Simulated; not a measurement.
# Ge8Cu4Fe8Si, r2SCAN: a self-consistent calculation at fixed positions

Program: an electronic-structure code (development build), plane waves with its own PAW datasets. The cell is a crystal's, with a point defect. It was generated, and needn't be a real material.

## Input

Lengths are in Å, energies in eV and positions fractional. Keys for the starting density, mixing and convergence are left out.

```yaml
crystal:
  lattice:
    - [5.195768, -0.020822, -0.040194]
    - [-0.033212, 8.263736, -0.00297]
    - [-0.05472, -0.002535, 7.069271]
  atoms:
    - { symbol: Ge, position: [0.250035, 0.251005, 0.798819] }
    - { symbol: Ge, position: [0.250557, 0.748977, 0.800719] }
    - { symbol: Ge, position: [0.753898, 0.256755, 0.203941] }
    - { symbol: Ge, position: [0.743486, 0.74894, 0.19062] }
    - { symbol: Cu, position: [0.992066, 0.005888, 0.997139], spin: 1.0 }
    - { symbol: Cu, position: [0.992834, 0.499065, 0.997549], spin: 1.0 }
    - { symbol: Cu, position: [0.50984, 0.999624, 0.999946], spin: 1.0 }
    - { symbol: Cu, position: [0.507193, 0.49982, 0.99632], spin: 1.0 }
    - { symbol: Fe, position: [0.257016, 0.255017, 0.150425], spin: 4.0 }
    - { symbol: Fe, position: [0.253164, 0.750118, 0.149313], spin: 4.0 }
    - { symbol: Fe, position: [0.755773, 0.252114, 0.845355], spin: 4.0 }
    - { symbol: Fe, position: [0.75585, 0.747804, 0.848834], spin: 4.0 }
    - { symbol: Fe, position: [0.002136, 0.245485, 0.497971], spin: 4.0 }
    - { symbol: Fe, position: [0.009291, 0.746799, 0.498385], spin: 4.0 }
    - { symbol: Fe, position: [0.50128, 0.2436, 0.498469], spin: 4.0 }
    - { symbol: Fe, position: [0.502908, 0.750045, 0.501129], spin: 4.0 }
    - { symbol: Ge, position: [0.24491, 0.003035, 0.383562] }
    - { symbol: Ge, position: [0.241945, 0.500814, 0.372141] }
    - { symbol: Ge, position: [0.749442, 0.00334, 0.622362] }
    - { symbol: Ge, position: [0.757539, 0.500251, 0.633209] }
    - { symbol: Si, position: [0.30746, 0.505747, 0.731837] }
kpoints:
  mp_grid: { grid: [4, 2, 3], shift: [0.5, 0.0, 0.5] }
magnetization:
  spin_polarized: true
scf:
  occupations: { method: cold, width: 0.0716 }
hamiltonian:
  pseudopotentials: { kind: paw }
  xc: r2scan
basis:
  ecutwfc: 500
```

## Result

- Free energy: -97468.8767 eV per cell, -4641.3751 eV per atom (its zero depends on the PAW datasets)
- Energy extrapolated to zero smearing: -97468.8756 eV per cell
- Valence electrons: 320
- k-points at the start of the run: 12
- Spin: collinear

Electrons near each atom are the smooth valence density's integral over a sphere (radii in Å: Ge 1.40, Cu 1.40, Fe 1.40, Si 1.40). The spheres may overlap, only waves up to 11 Å⁻¹ are summed, and the values aren't ionic charges. The spin moments are the program's own, from other spheres that don't overlap.

| Atom | Electrons | Spin moment, μB |
|---|---|---|
| Ge 1 | 13.34 | -0.03 |
| Ge 2 | 13.43 | -0.02 |
| Ge 3 | 13.03 | -0.07 |
| Ge 4 | 13.04 | -0.06 |
| Cu 5 | 18.50 | -0.02 |
| Cu 6 | 18.68 | -0.02 |
| Cu 7 | 18.52 | -0.03 |
| Cu 8 | 18.90 | 0.00 |
| Fe 9 | 15.62 | 2.76 |
| Fe 10 | 15.60 | 2.76 |
| Fe 11 | 15.68 | 2.77 |
| Fe 12 | 15.69 | 2.73 |
| Fe 13 | 15.86 | 2.58 |
| Fe 14 | 15.79 | 2.65 |
| Fe 15 | 15.82 | 2.63 |
| Fe 16 | 15.79 | 2.67 |
| Ge 17 | 12.95 | -0.07 |
| Ge 18 | 13.05 | -0.04 |
| Ge 19 | 12.95 | -0.08 |
| Ge 20 | 13.14 | -0.03 |
| Si 21 | 4.29 | 0.02 |

Long-wave Fourier components of the smooth valence density, as its integral over the cell times exp(-iG·r), in electrons:

| h k l | d, Å | Re | Im |
|---|---|---|---|
| 0 1 0 | 8.264 | -4.32 | -1.04 |
| 0 0 1 | 7.069 | 26.4 | 4.94 |
| 0 1 -1 | 5.374 | -1.85 | 3.53 |
| 0 1 1 | 5.369 | -2.76 | -1.51 |
| 1 0 0 | 5.195 | 0.49 | 0.40 |
| 1 -1 0 | 4.414 | -1.12 | 3.34 |
| 1 1 0 | 4.382 | 0.19 | 0.81 |
| 1 0 -1 | 4.217 | 29.4 | 4.19 |
| 1 0 1 | 4.156 | -31.1 | 5.13 |
| 0 2 0 | 4.132 | -38.2 | -2.82 |
| 1 -1 -1 | 3.766 | 2.62 | 0.22 |
| 1 1 -1 | 3.747 | 0.25 | -1.57 |
| 1 -1 1 | 3.723 | 1.75 | 1.43 |
| 1 1 1 | 3.702 | -1.26 | 0.33 |

This state isn't known to be the ground state.
